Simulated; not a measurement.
# Fe8Br16Ag, r2SCAN: a self-consistent calculation at fixed positions

Program: an electronic-structure code (development build), plane waves with its own PAW datasets. The cell is a crystal's, with a point defect. It was generated, and needn't be a real material.

## Input

Lengths are in Å, energies in eV and positions fractional. Keys for the starting density, mixing and convergence are left out.

```yaml
crystal:
  lattice:
    - [7.343758, 0.076573, -0.010925]
    - [-3.605565, 6.53085, -0.059548]
    - [-0.018023, -0.123845, 12.585901]
  atoms:
    - { symbol: Fe, position: [0.012492, 0.010798, 0.997401] }
    - { symbol: Fe, position: [0.99086, 0.493097, 0.995201] }
    - { symbol: Fe, position: [0.492802, 0.991536, 0.996908] }
    - { symbol: Fe, position: [0.492383, 0.99863, 0.492876] }
    - { symbol: Fe, position: [0.502382, 0.499052, 0.996831] }
    - { symbol: Fe, position: [0.496156, 0.497534, 0.502189] }
    - { symbol: Fe, position: [0.002055, 0.995593, 0.501287] }
    - { symbol: Fe, position: [0.992253, 0.502117, 0.50154] }
    - { symbol: Br, position: [0.163269, 0.325574, 0.121835] }
    - { symbol: Br, position: [0.156326, 0.837144, 0.124682] }
    - { symbol: Br, position: [0.684915, 0.334499, 0.12294] }
    - { symbol: Br, position: [0.659701, 0.336691, 0.624607] }
    - { symbol: Br, position: [0.660216, 0.835332, 0.122152] }
    - { symbol: Br, position: [0.659723, 0.833124, 0.624912] }
    - { symbol: Br, position: [0.152964, 0.324029, 0.623672] }
    - { symbol: Br, position: [0.160778, 0.834584, 0.62429] }
    - { symbol: Br, position: [0.835246, 0.153287, 0.379684] }
    - { symbol: Br, position: [0.832774, 0.66999, 0.374725] }
    - { symbol: Br, position: [0.343249, 0.182989, 0.377402] }
    - { symbol: Br, position: [0.344962, 0.167315, 0.883685] }
    - { symbol: Br, position: [0.341074, 0.663774, 0.373654] }
    - { symbol: Br, position: [0.340139, 0.677264, 0.871465] }
    - { symbol: Br, position: [0.830006, 0.16684, 0.872431] }
    - { symbol: Br, position: [0.825176, 0.671913, 0.872588] }
    - { symbol: Ag, position: [0.532903, 0.04426, 0.246875] }
kpoints:
  mp_grid: { grid: [3, 3, 2], shift: [0.5, 0.5, 0.5] }
magnetization:
  spin_polarized: false
scf:
  occupations: { method: cold, width: 0.0896 }
  lower_state_search: "off"
hamiltonian:
  pseudopotentials: { kind: paw }
  xc: r2scan
basis:
  ecutwfc: 500
```

## Result

- Free energy: -88177.0645 eV per cell, -3527.0826 eV per atom (its zero depends on the PAW datasets)
- Energy extrapolated to zero smearing: -88177.0483 eV per cell
- Valence electrons: 259
- k-points at the start of the run: 9
- Spin: not polarised

Electrons near each atom are the smooth valence density's integral over a sphere (radii in Å: Fe 1.40, Br 1.40, Ag 1.40). The spheres may overlap, only waves up to 11 Å⁻¹ are summed, and the values aren't ionic charges.

| Atom | Electrons |
|---|---|
| Fe 1 | 15.15 |
| Fe 2 | 15.09 |
| Fe 3 | 15.20 |
| Fe 4 | 15.13 |
| Fe 5 | 15.11 |
| Fe 6 | 15.16 |
| Fe 7 | 15.17 |
| Fe 8 | 15.08 |
| Br 9 | 6.08 |
| Br 10 | 6.09 |
| Br 11 | 6.18 |
| Br 12 | 6.06 |
| Br 13 | 6.12 |
| Br 14 | 6.05 |
| Br 15 | 6.06 |
| Br 16 | 6.07 |
| Br 17 | 6.15 |
| Br 18 | 6.07 |
| Br 19 | 6.14 |
| Br 20 | 6.10 |
| Br 21 | 6.08 |
| Br 22 | 6.05 |
| Br 23 | 6.06 |
| Br 24 | 6.06 |
| Ag 25 | 18.12 |

Long-wave Fourier components of the smooth valence density, as its integral over the cell times exp(-iG·r), in electrons:

| h k l | d, Å | Re | Im |
|---|---|---|---|
| 0 0 1 | 12.584 | 0.37 | -16.9 |
| 0 1 0 | 6.567 | 17.5 | -5.18 |
| 1 0 0 | 6.466 | -17.3 | 3.67 |
| 1 -1 0 | 6.354 | -16.0 | -3.06 |
| 0 0 2 | 6.292 | 101 | 2.13 |
| 0 1 -1 | 5.870 | 5.71 | 15.4 |
| 1 0 -1 | 5.779 | -3.52 | -16.6 |
| 0 1 1 | 5.776 | -4.03 | -18.4 |
| 1 0 1 | 5.723 | 2.64 | 16.5 |
| 1 -1 1 | 5.689 | -2.28 | 17.4 |
| 1 -1 -1 | 5.655 | -0.42 | -15.6 |
| 0 1 -2 | 4.589 | -13.8 | 2.25 |
| 1 0 -2 | 4.537 | 15.2 | -2.23 |
| 0 1 2 | 4.499 | -15.2 | 3.03 |

This state isn't known to be the ground state.
